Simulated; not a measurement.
# CrCl3Cs, PBE: a self-consistent calculation at fixed positions

Program: an electronic-structure code (development build), plane waves with its own PAW datasets. The cell is a known structure type with other elements put in, at an estimated volume. It was generated, and needn't be a real material.

## Input

Lengths are in Å, energies in eV and positions fractional. Keys for the starting density, mixing and convergence are left out.

```yaml
crystal:
  lattice:
    - [5.18405753, 0.0, 0.0]
    - [0.0, 5.18405753, 0.0]
    - [0.0, 0.0, 5.18405753]
  atoms:
    - { symbol: Cr, position: [0.0, 0.0, 0.0], spin: 4.0 }
    - { symbol: Cl, position: [0.5, 0.0, 0.0] }
    - { symbol: Cl, position: [0.0, 0.5, 0.0] }
    - { symbol: Cl, position: [0.0, 0.0, 0.5] }
    - { symbol: Cs, position: [0.5, 0.5, 0.5] }
kpoints:
  mp_grid: { grid: [4, 4, 4], shift: [0.0, 0.0, 0.0] }
magnetization:
  spin_polarized: true
scf:
  occupations: { method: gaussian, width: 0.04 }
hamiltonian:
  pseudopotentials: { kind: paw }
  xc: pbe
basis:
  ecutwfc: 420
```

## Result

- Free energy: -12293.9158 eV per cell, -2458.7832 eV per atom (its zero depends on the PAW datasets)
- Energy extrapolated to zero smearing: -12293.9129 eV per cell
- Valence electrons: 44
- k-points at the start of the run: 10
- Spin: collinear
- Total spin moment of the cell: about 4.0 μB

Electrons near each atom are the smooth valence density's integral over a sphere (radii in Å: Cr 1.40, Cl 1.28, Cs 1.40). The spheres may overlap, only waves up to 11 Å⁻¹ are summed, and the values aren't ionic charges. The spin moments are the program's own, from other spheres that don't overlap.

| Atom | Electrons | Spin moment, μB |
|---|---|---|
| Cr 1 | 12.78 | 3.58 |
| Cl 2 | 6.22 | -0.01 |
| Cl 3 | 6.22 | -0.01 |
| Cl 4 | 6.22 | -0.01 |
| Cs 5 | 6.69 | 0.00 |

Long-wave Fourier components of the smooth valence density, as its integral over the cell times exp(-iG·r), in electrons:

| h k l | d, Å | Re | Im |
|---|---|---|---|
| 0 0 1 | 5.184 | 11.5 | 0.00 |
| 0 1 0 | 5.184 | 11.5 | 0.00 |
| 1 0 0 | 5.184 | 11.5 | 0.00 |
| 0 1 1 | 3.666 | 10.1 | 0.00 |
| 0 1 -1 | 3.666 | 10.1 | 0.00 |
| 1 0 1 | 3.666 | 10.1 | 0.00 |
| 1 0 -1 | 3.666 | 10.1 | 0.00 |
| 1 1 0 | 3.666 | 10.1 | 0.00 |
| 1 -1 0 | 3.666 | 10.1 | 0.00 |
| 1 1 1 | 2.993 | -4.19 | 0.00 |
| 1 1 -1 | 2.993 | -4.19 | 0.00 |
| 1 -1 1 | 2.993 | -4.19 | 0.00 |
| 1 -1 -1 | 2.993 | -4.19 | 0.00 |
| 0 0 2 | 2.592 | 18.8 | 0.00 |

This state isn't known to be the ground state.
